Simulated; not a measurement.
# Ge2Ag2Ba, r2SCAN: a self-consistent calculation at fixed positions

Program: an electronic-structure code (development build), plane waves with its own PAW datasets. The cell is strained, with displaced atoms. It was generated, and needn't be a real material.

## Input

Lengths are in Å, energies in eV and positions fractional. Keys for the starting density, mixing and convergence are left out.

```yaml
crystal:
  lattice:
    - [-0.013144, 4.523272, -0.00901]
    - [4.569187, -0.013144, -0.002124]
    - [2.280501, 2.265579, -5.345179]
  atoms:
    - { symbol: Ge, position: [0.367783, 0.363663, 0.221734] }
    - { symbol: Ge, position: [0.63652, 0.643907, 0.760186] }
    - { symbol: Ag, position: [0.748284, 0.262912, 0.48256] }
    - { symbol: Ag, position: [0.235837, 0.780392, 0.46242] }
    - { symbol: Ba, position: [0.003365, 0.998168, 0.000875] }
kpoints:
  mp_grid: { grid: [4, 4, 4], shift: [0.5, 0.0, 0.0] }
magnetization:
  spin_polarized: false
scf:
  occupations: { method: fermi_dirac }
  lower_state_search: "off"
hamiltonian:
  pseudopotentials: { kind: paw }
  xc: r2scan
basis:
  ecutwfc: 500
```

## Result

- Free energy: -29779.6426 eV per cell, -5955.9285 eV per atom (its zero depends on the PAW datasets)
- Energy extrapolated to zero smearing: -29779.6090 eV per cell
- Valence electrons: 76
- k-points at the start of the run: 32
- Spin: not polarised

Electrons near each atom are the smooth valence density's integral over a sphere (radii in Å: Ge 1.40, Ag 1.40, Ba 1.40). The spheres may overlap, only waves up to 11 Å⁻¹ are summed, and the values aren't ionic charges.

| Atom | Electrons |
|---|---|
| Ge 1 | 13.10 |
| Ge 2 | 12.99 |
| Ag 3 | 18.15 |
| Ag 4 | 18.19 |
| Ba 5 | 7.41 |

Long-wave Fourier components of the smooth valence density, as the integral over the cell of the density times exp(-iG·r), in electrons:

| h k l | d, Å | Re | Im |
|---|---|---|---|
| 0 0 1 | 5.340 | -22.7 | -5.55 |
| 0 1 1 | 4.202 | -13.4 | -0.58 |
| 0 1 0 | 4.199 | -7.33 | 0.18 |
| 1 0 1 | 4.171 | -16.2 | -1.65 |
| 1 0 0 | 4.159 | -8.44 | 0.15 |
| 1 -1 0 | 3.224 | -2.03 | -4.82 |
| 1 1 1 | 3.205 | -3.23 | -1.97 |
| 0 1 2 | 2.809 | 9.34 | 0.37 |
| 0 1 -1 | 2.807 | 13.0 | -0.12 |
| 1 0 2 | 2.803 | 15.2 | 2.31 |
| 1 0 -1 | 2.792 | 15.8 | -0.99 |
| 1 -1 1 | 2.763 | 26.3 | 8.23 |
| 1 -1 -1 | 2.757 | 29.4 | 0.11 |
| 1 1 2 | 2.752 | 32.6 | 6.52 |

This state isn't known to be the ground state.
